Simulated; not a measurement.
# Li2Nb2O6, PBEsol: a self-consistent calculation at fixed positions

Program: an electronic-structure code (development build), plane waves with its own PAW datasets. The cell matches entry 2101177 of the Crystallography Open Database, at 0.987 times its volume per atom.

## Input

Lengths are in Å, energies in eV and positions fractional. Keys for the starting density, mixing and convergence are left out.

```yaml
crystal:
  lattice:
    - [5.248772, 0.0, 0.0]
    - [-2.624386, 4.545577, 0.0]
    - [-2.624386, 1.515192, 4.599948]
  atoms:
    - { symbol: Li, position: [0.285, 0.715, 0.855] }
    - { symbol: Li, position: [0.785, 0.215, 0.355] }
    - { symbol: Nb, position: [0.009, 0.991, 0.027] }
    - { symbol: Nb, position: [0.509, 0.491, 0.527] }
    - { symbol: O, position: [0.1397, 0.2466, 0.2499] }
    - { symbol: O, position: [0.7534, 0.6432, 0.2499] }
    - { symbol: O, position: [0.3568, 0.8603, 0.2499] }
    - { symbol: O, position: [0.2534, 0.3603, 0.7499] }
    - { symbol: O, position: [0.8568, 0.7466, 0.7499] }
    - { symbol: O, position: [0.6397, 0.1432, 0.7499] }
kpoints:
  mp_grid: { grid: [4, 4, 4], shift: [0.0, 0.0, 0.5] }
magnetization:
  spin_polarized: false
scf:
  occupations: { method: fermi_dirac }
  lower_state_search: "off"
hamiltonian:
  pseudopotentials: { kind: paw }
  xc: pbesol
basis:
  ecutwfc: 420
```

## Result

- Free energy: -12772.6142 eV per cell, -1277.2614 eV per atom (its zero depends on the PAW datasets)
- Energy extrapolated to zero smearing: -12772.6142 eV per cell
- Valence electrons: 68
- k-points at the start of the run: 10
- Spin: not polarised

Electrons near each atom are the smooth valence density's integral over a sphere (radii in Å: Li 1.40, Nb 1.40, O 0.95). The spheres may overlap, only waves up to 11 Å⁻¹ are summed, and the values aren't ionic charges.

| Atom | Electrons |
|---|---|
| Li 1 | 2.93 |
| Li 2 | 2.93 |
| Nb 3 | 12.15 |
| Nb 4 | 12.15 |
| O 5 | 5.75 |
| O 6 | 5.75 |
| O 7 | 5.75 |
| O 8 | 5.75 |
| O 9 | 5.75 |
| O 10 | 5.75 |

Long-wave Fourier components of the smooth valence density, as its integral over the cell times exp(-iG·r), in electrons:

| h k l | d, Å | Re | Im |
|---|---|---|---|
| 0 1 1 | 3.796 | 18.1 | -0.50 |
| 1 0 -1 | 3.796 | 18.1 | 0.50 |
| 1 -1 0 | 3.796 | 18.1 | -0.50 |
| 0 1 -1 | 2.748 | 9.19 | 5.80 |
| 1 0 1 | 2.748 | 9.19 | -5.80 |
| 1 -1 -2 | 2.748 | 9.19 | 5.80 |
| 1 1 0 | 2.624 | 3.76 | 0.00 |
| 2 -1 -1 | 2.624 | 3.76 | 0.00 |
| 1 -2 -1 | 2.624 | 3.76 | 0.00 |
| 0 0 2 | 2.300 | -13.4 | -0.10 |
| 1 1 1 | 2.280 | -15.9 | -0.04 |
| 1 1 -1 | 2.280 | 15.9 | -0.04 |
| 2 -1 0 | 2.280 | 15.9 | 0.04 |
| 2 -1 -2 | 2.280 | -15.9 | 0.04 |

This state isn't known to be the ground state.
